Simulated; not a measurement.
# CNRb, a composed functional: a self-consistent calculation at fixed positions

Program: an electronic-structure code (development build), plane waves with its own PAW datasets. The cell is a known structure type with other elements put in, at an estimated volume. It was generated, and needn't be a real material.

## Input

Lengths are in Å, energies in eV and positions fractional. Keys for the starting density, mixing and convergence are left out.

```yaml
crystal:
  lattice:
    - [2.867713, 2.701065, 0.0]
    - [2.867713, -2.701065, 0.0]
    - [-0.299148, 0.0, -3.870114]
  atoms:
    - { symbol: C, position: [0.426, 0.426, 0.635] }
    - { symbol: "N", position: [0.583, 0.583, 0.456] }
    - { symbol: Rb, position: [0.0, 0.0, 0.0] }
kpoints:
  mp_grid: { grid: [3, 3, 3], shift: [0, 0, 0] }
magnetization:
  spin_polarized: false
scf:
  occupations: { method: cold, width: 0.0828 }
hamiltonian:
  pseudopotentials: { kind: paw }
  xc:
    exchange: hjs_pbesol
    correlation: pbesol
    exx: { coeff: 0.316, omega: 0.2 }
basis:
  ecutwfc: 420
```

## Result

The hybrid ran on the mesh above. Its free energy and density were then corrected to a 5×5×5 mesh, by adding the change that a PBEsol run showed between the two meshes.

- Free energy: -3867.2555 eV per cell, -1289.0852 eV per atom (its zero depends on the PAW datasets)
- Valence electrons: 18
- k-points at the start of the run: 10
- Spin: not polarised

Electrons near each atom are the smooth valence density's integral over a sphere (radii in Å: C 1.06, N 1.02, Rb 1.40). The spheres may overlap, only waves up to 11 Å⁻¹ are summed, and the values aren't ionic charges.

| Atom | Electrons |
|---|---|
| C 1 | 4.50 |
| N 2 | 5.28 |
| Rb 3 | 7.47 |

Long-wave Fourier components of the smooth valence density, as its integral over the cell times exp(-iG·r), in electrons:

| h k l | d, Å | Re | Im |
|---|---|---|---|
| 0 1 0 | 3.927 | -0.58 | 0.67 |
| 1 0 0 | 3.927 | -0.58 | 0.67 |
| 0 0 1 | 3.870 | -0.27 | 1.10 |
| 1 1 0 | 2.859 | 6.69 | -1.04 |
| 0 1 -1 | 2.832 | 6.50 | -0.26 |
| 1 0 -1 | 2.832 | 6.50 | -0.26 |
| 1 -1 0 | 2.701 | 8.76 | 0.00 |
| 0 1 1 | 2.686 | 8.45 | -1.52 |
| 1 0 1 | 2.686 | 8.45 | -1.52 |
| 1 1 -1 | 2.389 | 2.64 | 1.06 |
| 1 1 1 | 2.219 | -0.75 | 1.53 |
| 1 -1 1 | 2.215 | -0.80 | 0.46 |
| 1 -1 -1 | 2.215 | -0.80 | -0.46 |
| 0 2 0 | 1.964 | 3.33 | -0.77 |

This state isn't known to be the ground state.
